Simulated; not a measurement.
# K6Pt2, PBE: a self-consistent calculation at fixed positions

Program: an electronic-structure code (development build), plane waves with its own PAW datasets. The cell is a known structure type with other elements put in, at an estimated volume. It was generated, and needn't be a real material.

## Input

Lengths are in Å, energies in eV and positions fractional. Keys for the starting density, mixing and convergence are left out.

```yaml
crystal:
  lattice:
    - [6.534696, 0.0, 0.0]
    - [0.0, 6.534696, 0.0]
    - [0.0, 0.0, 6.534696]
  atoms:
    - { symbol: K, position: [0.25, 0.0, 0.5] }
    - { symbol: K, position: [0.5, 0.75, 0.0] }
    - { symbol: K, position: [0.75, 0.0, 0.5] }
    - { symbol: K, position: [0.5, 0.25, 0.0] }
    - { symbol: K, position: [0.0, 0.5, 0.75] }
    - { symbol: K, position: [0.0, 0.5, 0.25] }
    - { symbol: Pt, position: [0.0, 0.0, 0.0] }
    - { symbol: Pt, position: [0.5, 0.5, 0.5] }
kpoints:
  mp_grid: { grid: [3, 3, 3], shift: [0.0, 0.0, 0.0] }
magnetization:
  spin_polarized: false
scf:
  occupations: { method: fermi_dirac }
  lower_state_search: "off"
hamiltonian:
  pseudopotentials: { kind: paw }
  xc: pbe
basis:
  ecutwfc: 420
```

## Result

- Free energy: -34271.5481 eV per cell, -4283.9435 eV per atom (its zero depends on the PAW datasets)
- Energy extrapolated to zero smearing: -34271.4689 eV per cell
- Valence electrons: 90
- k-points at the start of the run: 4
- Spin: not polarised

Electrons near each atom are the smooth valence density's integral over a sphere (radii in Å: K 1.40, Pt 1.40). The spheres may overlap, only waves up to 11 Å⁻¹ are summed, and the values aren't ionic charges.

| Atom | Electrons |
|---|---|
| K 1 | 7.85 |
| K 2 | 7.85 |
| K 3 | 7.85 |
| K 4 | 7.85 |
| K 5 | 7.85 |
| K 6 | 7.85 |
| Pt 7 | 16.76 |
| Pt 8 | 16.76 |

Long-wave Fourier components of the smooth valence density, as its integral over the cell times exp(-iG·r), in electrons:

| h k l | d, Å | Re | Im |
|---|---|---|---|
| 0 1 1 | 4.621 | 16.0 | 0.00 |
| 0 1 -1 | 4.621 | 16.0 | 0.00 |
| 1 0 1 | 4.621 | 16.0 | 0.00 |
| 1 0 -1 | 4.621 | 16.0 | 0.00 |
| 1 1 0 | 4.621 | 16.0 | 0.00 |
| 1 -1 0 | 4.621 | 16.0 | 0.00 |
| 0 0 2 | 3.267 | 34.1 | 0.00 |
| 0 2 0 | 3.267 | 34.1 | 0.00 |
| 2 0 0 | 3.267 | 34.1 | 0.00 |
| 0 1 2 | 2.922 | 19.7 | 0.00 |
| 0 1 -2 | 2.922 | 19.7 | 0.00 |
| 0 2 1 | 2.922 | -19.7 | 0.00 |
| 0 2 -1 | 2.922 | -19.7 | 0.00 |
| 1 0 2 | 2.922 | -19.7 | 0.00 |

This state isn't known to be the ground state.
